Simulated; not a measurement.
# Te6Cd6, r2SCAN with spin-orbit coupling: a self-consistent calculation at fixed positions

Program: an electronic-structure code (development build), plane waves with its own PAW datasets. The cell is a known structure type with other elements put in, then strained and with its atoms displaced. It was generated, and needn't be a real material.

## Input

Lengths are in Å, energies in eV and positions fractional. Keys for the starting density, mixing and convergence are left out.

```yaml
crystal:
  lattice:
    - [-0.051211, 4.187145, -0.094746]
    - [8.8384, -2.202878, 0.190443]
    - [-2.807657, 0.268107, -10.698079]
  atoms:
    - { symbol: Te, position: [0.508724, 0.952893, 0.187585] }
    - { symbol: Te, position: [0.551181, 0.070088, 0.829193] }
    - { symbol: Te, position: [0.16359, 0.342962, 0.560672] }
    - { symbol: Te, position: [0.825437, 0.710397, 0.477832] }
    - { symbol: Cd, position: [0.777048, 0.522751, 0.199912] }
    - { symbol: Cd, position: [0.142441, 0.487054, 0.811464] }
    - { symbol: Cd, position: [0.587906, 0.867677, 0.395266] }
    - { symbol: Cd, position: [0.551661, 0.147975, 0.555675] }
    - { symbol: Te, position: [0.178372, 0.325341, 0.178062] }
    - { symbol: Te, position: [0.827866, 0.692552, 0.809779] }
    - { symbol: Cd, position: [0.860791, 0.710059, 0.082309] }
    - { symbol: Cd, position: [0.092199, 0.266101, 0.910538] }
kpoints:
  mp_grid: { grid: [5, 2, 2], shift: [0.0, 0.5, 0.0] }
magnetization:
  noncollinear: true
  spin_orbit: true
scf:
  occupations: { method: gaussian, width: 0.0167 }
hamiltonian:
  pseudopotentials: { kind: paw_fr }
  xc: r2scan
basis:
  ecutwfc: 500
```

## Result

- Free energy: -91460.1732 eV per cell, -7621.6811 eV per atom (its zero depends on the PAW datasets)
- Energy extrapolated to zero smearing: -91460.1724 eV per cell
- Valence electrons: 216
- k-points at the start of the run: 10
- Spin: spinor wavefunctions, with every site's spin moment under 0.01 μB

Electrons near each atom are the smooth valence density's integral over a sphere (radii in Å: Te 1.40, Cd 1.40). The spheres may overlap, only waves up to 11 Å⁻¹ are summed, and the values aren't ionic charges.

| Atom | Electrons |
|---|---|
| Te 1 | 14.08 |
| Te 2 | 14.12 |
| Te 3 | 14.18 |
| Te 4 | 14.22 |
| Cd 5 | 18.94 |
| Cd 6 | 18.91 |
| Cd 7 | 19.01 |
| Cd 8 | 18.72 |
| Te 9 | 14.13 |
| Te 10 | 14.11 |
| Cd 11 | 18.79 |
| Cd 12 | 18.90 |

Long-wave Fourier components of the smooth valence density, as its integral over the cell times exp(-iG·r), in electrons:

| h k l | d, Å | Re | Im |
|---|---|---|---|
| 0 0 1 | 10.643 | 9.02 | -1.56 |
| 0 1 0 | 8.487 | -16.3 | 0.15 |
| 0 1 -1 | 7.725 | -48.5 | 3.47 |
| 0 1 1 | 5.907 | 6.55 | -5.73 |
| 0 0 2 | 5.322 | -4.62 | 3.11 |
| 0 1 -2 | 5.179 | 27.4 | -15.7 |
| 0 2 -1 | 4.367 | -22.0 | -0.81 |
| 0 2 0 | 4.244 | -18.2 | -1.27 |
| 1 -1 0 | 4.073 | -2.68 | 11.1 |
| 1 0 0 | 4.050 | 6.76 | 24.5 |
| 0 1 2 | 4.046 | 7.57 | 6.30 |
| 1 -1 1 | 3.948 | -3.88 | -13.2 |
| 0 2 -2 | 3.863 | -48.1 | -6.20 |
| 1 0 -1 | 3.813 | 8.93 | -21.8 |

This state isn't known to be the ground state.
